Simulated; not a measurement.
# Rb2Sc2S4, a composed functional: a self-consistent calculation at fixed positions

Program: an electronic-structure code (development build), plane waves with its own PAW datasets. The cell is strained, with displaced atoms. It was generated, and needn't be a real material.

## Input

Lengths are in Å, energies in eV and positions fractional. Keys for the starting density, mixing and convergence are left out.

```yaml
crystal:
  lattice:
    - [5.933998, 3.482786, -0.080472]
    - [-1.886158, 3.323711, 0.073202]
    - [1.826489, 1.24013, 7.970095]
  atoms:
    - { symbol: Rb, position: [0.005024, 0.056127, 0.000631] }
    - { symbol: Rb, position: [0.481537, 0.517229, 0.022386] }
    - { symbol: Sc, position: [0.973267, 0.472681, 0.53101] }
    - { symbol: Sc, position: [0.487675, 0.096758, 0.520323] }
    - { symbol: S, position: [0.268864, 0.549464, 0.665313] }
    - { symbol: S, position: [0.752836, 0.933708, 0.690407] }
    - { symbol: S, position: [0.221533, 0.941453, 0.270071] }
    - { symbol: S, position: [0.763332, 0.424017, 0.312676] }
kpoints:
  mp_grid: { grid: [3, 5, 3], shift: [0.5, 0.0, 0.5] }
magnetization:
  spin_polarized: false
scf:
  occupations: { method: methfessel_paxton, width: 0.0127 }
  lower_state_search: "off"
hamiltonian:
  pseudopotentials: { kind: paw }
  xc: { exchange: r2scan, correlation: pbesol }
basis:
  ecutwfc: 500
```

## Result

- Free energy: -14506.2331 eV per cell, -1813.2791 eV per atom (its zero depends on the PAW datasets)
- Energy extrapolated to zero smearing: -14506.2331 eV per cell
- Valence electrons: 64
- k-points at the start of the run: 23
- Spin: not polarised

Electrons near each atom are the smooth valence density's integral over a sphere (radii in Å: Rb 1.40, Sc 1.40, S 1.32). The spheres may overlap, only waves up to 11 Å⁻¹ are summed, and the values aren't ionic charges.

| Atom | Electrons |
|---|---|
| Rb 1 | 7.50 |
| Rb 2 | 7.52 |
| Sc 3 | 9.33 |
| Sc 4 | 9.39 |
| S 5 | 5.48 |
| S 6 | 5.44 |
| S 7 | 5.30 |
| S 8 | 5.37 |

Long-wave Fourier components of the smooth valence density, as its integral over the cell times exp(-iG·r), in electrons:

| h k l | d, Å | Re | Im |
|---|---|---|---|
| 0 0 1 | 7.991 | -11.5 | 1.14 |
| 1 0 0 | 6.653 | 0.77 | -0.19 |
| 1 0 1 | 5.906 | -0.76 | -2.65 |
| 1 0 -1 | 4.572 | 1.18 | -2.04 |
| 0 0 2 | 3.995 | 13.6 | -8.65 |
| 1 0 2 | 3.891 | -3.28 | 1.19 |
| 0 1 0 | 3.819 | -1.47 | -4.47 |
| 0 1 1 | 3.497 | 0.55 | 3.14 |
| 0 1 -1 | 3.397 | 3.61 | 3.51 |
| 2 0 1 | 3.393 | -0.87 | -1.31 |
| 2 0 0 | 3.327 | 9.84 | 4.32 |
| 1 1 0 | 3.318 | 0.00 | -0.35 |
| 1 -1 0 | 3.306 | -4.31 | -1.49 |
| 1 1 1 | 3.254 | 9.44 | -9.25 |

This state isn't known to be the ground state.
